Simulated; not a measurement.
# Bi2Br4Co2S2, a composed functional: a self-consistent calculation at fixed positions

Program: an electronic-structure code (development build), plane waves with its own PAW datasets. The cell is a known structure type with other elements put in, at an estimated volume. It was generated, and needn't be a real material.

## Input

Lengths are in Å, energies in eV and positions fractional. Keys for the starting density, mixing and convergence are left out.

```yaml
crystal:
  lattice:
    - [4.128059, 0.0, 0.0]
    - [2.064029, -6.649201, 0.0]
    - [0.0, 0.0, -8.941527]
  atoms:
    - { symbol: Bi, position: [0.2997, 0.4006, 0.75] }
    - { symbol: Bi, position: [0.7003, 0.5994, 0.25] }
    - { symbol: Br, position: [0.35239, 0.29522, 0.43825] }
    - { symbol: Br, position: [0.64761, 0.70478, 0.93825] }
    - { symbol: Br, position: [0.64761, 0.70478, 0.56175] }
    - { symbol: Br, position: [0.35239, 0.29522, 0.06175] }
    - { symbol: Co, position: [0.0, 0.0, 0.5] }
    - { symbol: Co, position: [0.0, 0.0, 0.0] }
    - { symbol: S, position: [0.93727, 0.12546, 0.75] }
    - { symbol: S, position: [0.06273, 0.87454, 0.25] }
kpoints:
  mp_grid: { grid: [5, 3, 2], shift: [0.5, 0.0, 0.0] }
magnetization:
  spin_polarized: false
scf:
  occupations: { method: methfessel_paxton, width: 0.056 }
  lower_state_search: "off"
hamiltonian:
  pseudopotentials: { kind: paw }
  xc: { exchange: r2scan, correlation: pbesol }
basis:
  ecutwfc: 500
```

## Result

- Free energy: -48138.0545 eV per cell, -4813.8055 eV per atom (its zero depends on the PAW datasets)
- Energy extrapolated to zero smearing: -48138.0531 eV per cell
- Valence electrons: 104
- k-points at the start of the run: 16
- Spin: not polarised

Electrons near each atom are the smooth valence density's integral over a sphere (radii in Å: Bi 1.40, Br 1.40, Co 1.39, S 1.32). The spheres may overlap, only waves up to 11 Å⁻¹ are summed, and the values aren't ionic charges.

| Atom | Electrons |
|---|---|
| Bi 1 | 12.56 |
| Bi 2 | 12.56 |
| Br 3 | 6.10 |
| Br 4 | 6.10 |
| Br 5 | 6.10 |
| Br 6 | 6.10 |
| Co 7 | 16.15 |
| Co 8 | 16.15 |
| S 9 | 5.34 |
| S 10 | 5.34 |

Long-wave Fourier components of the smooth valence density, as its integral over the cell times exp(-iG·r), in electrons:

| h k l | d, Å | Re | Im |
|---|---|---|---|
| 0 1 0 | 6.649 | 11.7 | 0.00 |
| 0 1 1 | 5.336 | 12.6 | 0.00 |
| 0 1 -1 | 5.336 | -12.6 | 0.00 |
| 0 0 2 | 4.471 | 13.0 | 0.00 |
| 1 0 0 | 3.942 | 19.0 | 0.00 |
| 1 1 0 | 3.942 | 19.0 | 0.00 |
| 0 1 2 | 3.710 | 34.7 | 0.00 |
| 0 1 -2 | 3.710 | 34.7 | 0.00 |
| 1 0 1 | 3.607 | 10.4 | 0.00 |
| 1 0 -1 | 3.607 | -10.4 | 0.00 |
| 1 1 1 | 3.607 | -10.4 | 0.00 |
| 1 1 -1 | 3.607 | 10.4 | 0.00 |
| 0 2 0 | 3.325 | 20.4 | 0.00 |
| 0 2 1 | 3.116 | -7.33 | 0.00 |

This state isn't known to be the ground state.
